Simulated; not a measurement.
# Ag4Sc, a composed functional: a self-consistent calculation at fixed positions

Program: an electronic-structure code (development build), plane waves with its own PAW datasets. The cell is strained, with displaced atoms. It was generated, and needn't be a real material.

## Input

Lengths are in Å, energies in eV and positions fractional. Keys for the starting density, mixing and convergence are left out.

```yaml
crystal:
  lattice:
    - [-0.055335, -0.060719, 4.304138]
    - [3.259967, -3.267031, 2.156418]
    - [3.293066, 3.244794, -2.245828]
  atoms:
    - { symbol: Ag, position: [0.452998, 0.794677, 0.636459] }
    - { symbol: Ag, position: [0.207477, 0.379126, 0.804027] }
    - { symbol: Ag, position: [0.499112, 0.207169, 0.398773] }
    - { symbol: Ag, position: [0.793935, 0.632205, 0.17075] }
    - { symbol: Sc, position: [0.049333, 0.027763, 0.013237] }
kpoints:
  mp_grid: { grid: [5, 4, 4], shift: [0.0, 0.0, 0.0] }
magnetization:
  spin_polarized: false
scf:
  occupations: { method: tetrahedron }
  lower_state_search: "off"
hamiltonian:
  pseudopotentials: { kind: paw }
  xc: { exchange: { rpbe: 0.55, rpw86: 0.45 }, correlation: pbesol }
basis:
  ecutwfc: 420
```

## Result

- Free energy: -32648.7391 eV per cell, -6529.7478 eV per atom (its zero depends on the PAW datasets)
- Valence electrons: 87
- k-points at the start of the run: 42
- Spin: not polarised

Electrons near each atom are the smooth valence density's integral over a sphere (radii in Å: Ag 1.40, Sc 1.40). The spheres may overlap, only waves up to 11 Å⁻¹ are summed, and the values aren't ionic charges.

| Atom | Electrons |
|---|---|
| Ag 1 | 18.20 |
| Ag 2 | 18.17 |
| Ag 3 | 18.25 |
| Ag 4 | 18.21 |
| Sc 5 | 9.66 |

Long-wave Fourier components of the smooth valence density, as its integral over the cell times exp(-iG·r), in electrons:

| h k l | d, Å | Re | Im |
|---|---|---|---|
| 0 1 0 | 4.613 | -5.29 | -0.70 |
| 0 0 1 | 4.579 | -1.90 | 2.88 |
| 1 0 -1 | 3.640 | 2.46 | 4.82 |
| 1 1 -1 | 3.628 | -6.85 | -7.28 |
| 1 1 0 | 3.553 | -22.0 | -2.91 |
| 1 0 0 | 3.531 | -13.2 | -6.40 |
| 0 1 1 | 3.276 | -6.38 | 1.35 |
| 0 1 -1 | 3.224 | -6.09 | 3.47 |
| 1 0 -2 | 2.454 | -12.1 | 2.85 |
| 1 1 -2 | 2.439 | 43.7 | 1.82 |
| 1 -1 -1 | 2.433 | 44.7 | 3.82 |
| 1 2 -1 | 2.422 | -1.27 | -9.83 |
| 1 2 0 | 2.409 | 42.8 | -1.96 |
| 1 -1 0 | 2.389 | 7.09 | -1.67 |

This state isn't known to be the ground state.
